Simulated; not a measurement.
# Fe2S4Cs4, PBEsol: a self-consistent calculation at fixed positions

Program: an electronic-structure code (development build), plane waves with its own PAW datasets. The cell is a known structure type with other elements put in, at an estimated volume. It was generated, and needn't be a real material.

## Input

Lengths are in Å, energies in eV and positions fractional. Keys for the starting density, mixing and convergence are left out.

```yaml
crystal:
  lattice:
    - [0.0, 0.0, 6.484589]
    - [7.672521, 0.0, 0.0]
    - [3.83626, 6.966333, -3.242295]
  atoms:
    - { symbol: Fe, position: [0.25, 0.0, 0.0] }
    - { symbol: Fe, position: [0.75, 0.0, 0.0] }
    - { symbol: S, position: [0.9047, 0.2732, 0.8094] }
    - { symbol: S, position: [0.0953, 0.7268, 0.1906] }
    - { symbol: S, position: [0.5953, 0.0826, 0.1906] }
    - { symbol: S, position: [0.4047, 0.9174, 0.8094] }
    - { symbol: Cs, position: [0.1504, 0.1924, 0.3008] }
    - { symbol: Cs, position: [0.8496, 0.8076, 0.6992] }
    - { symbol: Cs, position: [0.3496, 0.4932, 0.6992] }
    - { symbol: Cs, position: [0.6504, 0.5068, 0.3008] }
kpoints:
  mp_grid: { grid: [3, 3, 3], shift: [0.0, 0.0, 0.5] }
magnetization:
  spin_polarized: false
scf:
  occupations: { method: fermi_dirac }
  lower_state_search: "off"
hamiltonian:
  pseudopotentials: { kind: paw }
  xc: pbesol
basis:
  ecutwfc: 420
```

## Result

- Free energy: -34785.0916 eV per cell, -3478.5092 eV per atom (its zero depends on the PAW datasets)
- Energy extrapolated to zero smearing: -34784.8232 eV per cell
- Valence electrons: 92
- k-points at the start of the run: 8
- Spin: not polarised

Electrons near each atom are the smooth valence density's integral over a sphere (radii in Å: Fe 1.40, S 1.32, Cs 1.40). The spheres may overlap, only waves up to 11 Å⁻¹ are summed, and the values aren't ionic charges.

| Atom | Electrons |
|---|---|
| Fe 1 | 15.24 |
| Fe 2 | 15.24 |
| S 3 | 5.19 |
| S 4 | 5.19 |
| S 5 | 5.19 |
| S 6 | 5.19 |
| Cs 7 | 6.69 |
| Cs 8 | 6.69 |
| Cs 9 | 6.69 |
| Cs 10 | 6.69 |

Long-wave Fourier components of the smooth valence density, as its integral over the cell times exp(-iG·r), in electrons:

| h k l | d, Å | Re | Im |
|---|---|---|---|
| 0 0 1 | 6.966 | 28.7 | 0.00 |
| 0 1 0 | 6.721 | 28.3 | 0.00 |
| 0 1 1 | 6.721 | 28.3 | 0.00 |
| 1 1 1 | 4.037 | -1.78 | 0.00 |
| 1 1 -1 | 4.037 | 1.78 | 0.00 |
| 1 -1 0 | 4.037 | 1.78 | 0.00 |
| 1 -1 -2 | 4.037 | -1.78 | 0.00 |
| 0 1 2 | 3.973 | 33.9 | 0.00 |
| 0 1 -1 | 3.973 | 33.9 | 0.00 |
| 0 2 1 | 3.836 | 9.23 | 0.00 |
| 0 0 2 | 3.483 | 2.14 | 0.00 |
| 0 2 0 | 3.360 | 22.9 | 0.00 |
| 0 2 2 | 3.360 | 22.9 | 0.00 |
| 2 0 -1 | 3.242 | 2.08 | 0.00 |

This state isn't known to be the ground state.
